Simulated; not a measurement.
# HgBSc3, r2SCAN: a self-consistent calculation at fixed positions

Program: an electronic-structure code (development build), plane waves with its own PAW datasets. The cell is a known structure type with other elements put in, then strained and with its atoms displaced. It was generated, and needn't be a real material.

## Input

Lengths are in Å, energies in eV and positions fractional. Keys for the starting density, mixing and convergence are left out.

```yaml
crystal:
  lattice:
    - [4.457729, 0.035624, -0.010143]
    - [0.035624, 4.456744, -0.002465]
    - [-0.010143, -0.002465, 4.458341]
  atoms:
    - { symbol: Hg, position: [0.012265, 0.022857, 0.946731] }
    - { symbol: B, position: [0.498248, 0.510074, 0.519413] }
    - { symbol: Sc, position: [0.003065, 0.52776, 0.470905] }
    - { symbol: Sc, position: [0.488073, 0.009185, 0.50277] }
    - { symbol: Sc, position: [0.482011, 0.45853, 0.981227] }
kpoints:
  mp_grid: { grid: [4, 4, 4], shift: [0.0, 0.5, 0.0] }
magnetization:
  spin_polarized: false
scf:
  occupations: { method: fermi_dirac, width: 0.0181 }
  lower_state_search: "off"
hamiltonian:
  pseudopotentials: { kind: paw }
  xc: r2scan
basis:
  ecutwfc: 500
```

## Result

- Free energy: -20407.0974 eV per cell, -4081.4195 eV per atom (its zero depends on the PAW datasets)
- Energy extrapolated to zero smearing: -20407.0942 eV per cell
- Valence electrons: 56
- k-points at the start of the run: 32
- Spin: not polarised

Electrons near each atom are the smooth valence density's integral over a sphere (radii in Å: Hg 1.40, B 1.15, Sc 1.40). The spheres may overlap, only waves up to 11 Å⁻¹ are summed, and the values aren't ionic charges.

| Atom | Electrons |
|---|---|
| Hg 1 | 18.77 |
| B 2 | 3.21 |
| Sc 3 | 9.72 |
| Sc 4 | 9.77 |
| Sc 5 | 9.79 |

Long-wave Fourier components of the smooth valence density, as its integral over the cell times exp(-iG·r), in electrons:

| h k l | d, Å | Re | Im |
|---|---|---|---|
| 0 0 1 | 4.458 | 4.59 | 5.23 |
| 1 0 0 | 4.457 | 5.40 | -2.98 |
| 0 1 0 | 4.456 | 5.63 | -3.31 |
| 1 1 0 | 3.177 | 7.60 | 0.57 |
| 1 0 -1 | 3.159 | 7.20 | -3.02 |
| 0 1 -1 | 3.154 | 6.37 | -8.77 |
| 0 1 1 | 3.150 | 8.41 | 0.27 |
| 1 0 1 | 3.145 | 7.98 | 0.94 |
| 1 -1 0 | 3.127 | 8.17 | -1.79 |
| 1 1 -1 | 2.592 | 24.0 | -6.27 |
| 1 1 1 | 2.582 | 25.4 | 3.95 |
| 1 -1 -1 | 2.563 | 25.2 | -3.84 |
| 1 -1 1 | 2.557 | 24.6 | 6.49 |
| 0 0 2 | 2.229 | 21.4 | 7.89 |

This state isn't known to be the ground state.
